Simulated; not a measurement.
# SeFe, HSE06: a self-consistent calculation at fixed positions

Program: an electronic-structure code (development build), plane waves with its own PAW datasets. The cell is a known structure type with other elements put in, at an estimated volume. It was generated, and needn't be a real material.

## Input

Lengths are in Å, energies in eV and positions fractional. Keys for the starting density, mixing and convergence are left out.

```yaml
crystal:
  lattice:
    - [0.0, 2.772811, 2.772811]
    - [2.772811, 0.0, 2.772811]
    - [2.772811, 2.772811, 0.0]
  atoms:
    - { symbol: Se, position: [0.0, 0.0, 0.0] }
    - { symbol: Fe, position: [0.25, 0.25, 0.25], spin: 4.0 }
kpoints:
  mp_grid: { grid: [3, 3, 3], shift: [0, 0, 0] }
magnetization:
  spin_polarized: true
scf:
  occupations: { method: fermi_dirac }
hamiltonian:
  pseudopotentials: { kind: paw }
  xc: hse06
basis:
  ecutwfc: 420
```

## Result

The hybrid ran on the mesh above. Its free energy and density were then corrected to a 6×6×6 mesh, by adding the change that a PBE run showed between the two meshes.

- Free energy: -9950.4185 eV per cell, -4975.2092 eV per atom (its zero depends on the PAW datasets)
- Valence electrons: 32
- Spin: collinear
- Total spin moment of the cell: about 4.7 μB

Electrons near each atom are the smooth valence density's integral over a sphere (radii in Å: Se 1.40, Fe 1.40). The spheres may overlap, only waves up to 11 Å⁻¹ are summed, and the values aren't ionic charges. The spin moments are the program's own, from other spheres that don't overlap.

| Atom | Electrons | Spin moment, μB |
|---|---|---|
| Se 1 | 15.43 | 0.12 |
| Fe 2 | 15.32 | 3.48 |

Long-wave Fourier components of the smooth valence density, as the integral over the cell of the density times exp(-iG·r), in electrons:

| h k l | d, Å | Re | Im |
|---|---|---|---|
| 0 0 1 | 3.202 | 11.5 | -11.7 |
| 0 1 0 | 3.202 | 11.5 | -11.7 |
| 1 0 0 | 3.202 | 11.5 | -11.7 |
| 1 1 1 | 3.202 | 11.5 | 11.7 |
| 0 1 1 | 2.773 | -0.54 | 0.00 |
| 1 0 1 | 2.773 | -0.39 | 0.00 |
| 1 1 0 | 2.773 | -0.39 | 0.00 |
| 0 1 -1 | 1.961 | 15.7 | 0.00 |
| 1 0 -1 | 1.961 | 15.9 | 0.00 |
| 1 1 2 | 1.961 | 15.9 | 0.00 |
| 1 -1 0 | 1.961 | 15.9 | 0.00 |
| 1 2 1 | 1.961 | 15.9 | 0.00 |
| 2 1 1 | 1.961 | 15.7 | 0.00 |
| 0 1 2 | 1.672 | 6.34 | 7.06 |

This state isn't known to be the ground state. The atoms' spin moments are those before the correction to the finer mesh.
